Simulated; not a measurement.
# YbIn2O8K3, a composed functional: a self-consistent calculation at fixed positions

Program: an electronic-structure code (development build), plane waves with its own PAW datasets. The cell is a known structure type with other elements put in, at an estimated volume. It was generated, and needn't be a real material.

## Input

Lengths are in Å, energies in eV and positions fractional. Keys for the starting density, mixing and convergence are left out.

```yaml
crystal:
  lattice:
    - [6.026308, 0.0, 0.0]
    - [-3.013154, 5.218937, 0.0]
    - [0.0, 0.0, 7.803797]
  atoms:
    - { symbol: Yb, position: [0.0, 0.0, 0.5] }
    - { symbol: In, position: [0.6667, 0.3333, 0.7474] }
    - { symbol: In, position: [0.3333, 0.6667, 0.2526] }
    - { symbol: O, position: [0.6667, 0.3333, 0.9595] }
    - { symbol: O, position: [0.3333, 0.6667, 0.0405] }
    - { symbol: K, position: [0.6667, 0.3333, 0.2961] }
    - { symbol: K, position: [0.3333, 0.6667, 0.7039] }
    - { symbol: K, position: [0.0, 0.0, 0.0] }
    - { symbol: O, position: [0.3499, 0.175, 0.6693] }
    - { symbol: O, position: [0.825, 0.1749, 0.6693] }
    - { symbol: O, position: [0.8251, 0.6501, 0.6693] }
    - { symbol: O, position: [0.175, 0.3499, 0.3307] }
    - { symbol: O, position: [0.1749, 0.825, 0.3307] }
    - { symbol: O, position: [0.6501, 0.8251, 0.3307] }
kpoints:
  mp_grid: { grid: [4, 4, 3], shift: [0.0, 0.0, 0.0] }
magnetization:
  spin_polarized: false
scf:
  occupations: { method: cold, width: 0.0226 }
  lower_state_search: standard
hamiltonian:
  pseudopotentials: { kind: paw }
  xc: { exchange: r2scan, correlation: pbe }
basis:
  ecutwfc: 500
```

## Result

- Free energy: -34191.1432 eV per cell, -2442.2245 eV per atom (its zero depends on the PAW datasets)
- Energy extrapolated to zero smearing: -34191.1431 eV per cell
- Valence electrons: 125
- k-points at the start of the run: 17
- Spin: not polarised

Electrons near each atom are the smooth valence density's integral over a sphere (radii in Å: Yb 1.40, In 1.40, O 0.95, K 1.40). The spheres may overlap, only waves up to 11 Å⁻¹ are summed, and the values aren't ionic charges.

| Atom | Electrons |
|---|---|
| Yb 1 | 22.02 |
| In 2 | 14.14 |
| In 3 | 14.14 |
| O 4 | 5.79 |
| O 5 | 5.79 |
| K 6 | 7.84 |
| K 7 | 7.84 |
| K 8 | 7.79 |
| O 9 | 5.78 |
| O 10 | 5.78 |
| O 11 | 5.78 |
| O 12 | 5.78 |
| O 13 | 5.78 |
| O 14 | 5.78 |

Long-wave Fourier components of the smooth valence density, as its integral over the cell times exp(-iG·r), in electrons:

| h k l | d, Å | Re | Im |
|---|---|---|---|
| 0 0 1 | 7.804 | -24.9 | 0.00 |
| 0 1 0 | 5.219 | 8.12 | 0.00 |
| 1 0 0 | 5.219 | 8.12 | 0.00 |
| 1 -1 0 | 5.219 | 8.10 | 0.00 |
| 0 1 1 | 4.338 | -0.55 | 0.00 |
| 0 1 -1 | 4.338 | -34.8 | 0.00 |
| 1 0 1 | 4.338 | -34.8 | 0.00 |
| 1 0 -1 | 4.338 | -0.55 | 0.00 |
| 1 -1 1 | 4.338 | -0.56 | 0.00 |
| 1 -1 -1 | 4.338 | -34.8 | 0.00 |
| 0 0 2 | 3.902 | -10.9 | 0.00 |
| 0 1 2 | 3.125 | 29.0 | 0.00 |
| 0 1 -2 | 3.125 | 27.4 | 0.00 |
| 1 0 2 | 3.125 | 27.4 | 0.00 |

This state isn't known to be the ground state.
